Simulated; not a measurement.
# K2Cr2Cl6, a composed functional: a self-consistent calculation at fixed positions

Program: an electronic-structure code (development build), plane waves with its own PAW datasets. The cell is a known structure type with other elements put in, at an estimated volume. It was generated, and needn't be a real material.

## Input

Lengths are in Å, energies in eV and positions fractional. Keys for the starting density, mixing and convergence are left out.

```yaml
crystal:
  lattice:
    - [3.581722, 6.203724, 0.0]
    - [-3.581722, 6.203724, 0.0]
    - [0.0, 0.0, 6.144608]
  atoms:
    - { symbol: K, position: [0.3333, 0.3334, 0.75] }
    - { symbol: K, position: [0.6666, 0.6667, 0.25] }
    - { symbol: Cr, position: [0.0, 0.0, 0.0014] }
    - { symbol: Cr, position: [0.0, 0.0, 0.5014] }
    - { symbol: Cl, position: [0.1572, 0.6856, 0.2772] }
    - { symbol: Cl, position: [0.3144, 0.8428, 0.7772] }
    - { symbol: Cl, position: [0.1572, 0.1572, 0.2772] }
    - { symbol: Cl, position: [0.8428, 0.3144, 0.7772] }
    - { symbol: Cl, position: [0.6856, 0.1572, 0.2772] }
    - { symbol: Cl, position: [0.8428, 0.8428, 0.7772] }
kpoints:
  mp_grid: { grid: [2, 2, 2], shift: [0, 0, 0] }
magnetization:
  spin_polarized: false
scf:
  occupations: { method: fermi_dirac }
hamiltonian:
  pseudopotentials: { kind: paw }
  xc: { exchange: pbe, correlation: pbe, exx: { coeff: 0.397 } }
basis:
  ecutwfc: 420
```

## Result

The hybrid ran on the mesh above. Its free energy and density were then corrected to a 3×3×3 mesh, by adding the change that a PBE run showed between the two meshes.

- Free energy: -16329.5187 eV per cell, -1632.9519 eV per atom (its zero depends on the PAW datasets)
- Valence electrons: 88
- k-points at the start of the run: 6
- Spin: not polarised

Electrons near each atom are the smooth valence density's integral over a sphere (radii in Å: K 1.40, Cr 1.40, Cl 1.28). The spheres may overlap, only waves up to 11 Å⁻¹ are summed, and the values aren't ionic charges.

| Atom | Electrons |
|---|---|
| K 1 | 7.77 |
| K 2 | 7.77 |
| Cr 3 | 13.09 |
| Cr 4 | 13.09 |
| Cl 5 | 6.29 |
| Cl 6 | 6.29 |
| Cl 7 | 6.29 |
| Cl 8 | 6.29 |
| Cl 9 | 6.29 |
| Cl 10 | 6.29 |

Long-wave Fourier components of the smooth valence density, as the integral over the cell of the density times exp(-iG·r), in electrons:

| h k l | d, Å | Re | Im |
|---|---|---|---|
| 0 1 0 | 6.204 | 25.9 | 0.00 |
| 1 0 0 | 6.204 | 25.9 | 0.00 |
| 1 1 0 | 6.204 | 25.9 | 0.00 |
| 0 1 1 | 4.366 | 3.61 | 1.33 |
| 0 1 -1 | 4.366 | -3.61 | 1.34 |
| 1 0 1 | 4.366 | 3.61 | 1.34 |
| 1 0 -1 | 4.366 | -3.61 | 1.33 |
| 1 1 1 | 4.366 | -3.62 | -1.34 |
| 1 1 -1 | 4.366 | 3.62 | -1.34 |
| 1 -1 0 | 3.582 | 23.5 | 0.01 |
| 1 2 0 | 3.582 | 23.5 | 0.00 |
| 2 1 0 | 3.582 | 23.5 | 0.00 |
| 0 2 0 | 3.102 | 2.87 | 0.00 |
| 2 0 0 | 3.102 | 2.87 | 0.00 |

This state isn't known to be the ground state. Spin polarisation was switched off, and a magnetic state may lie much lower.
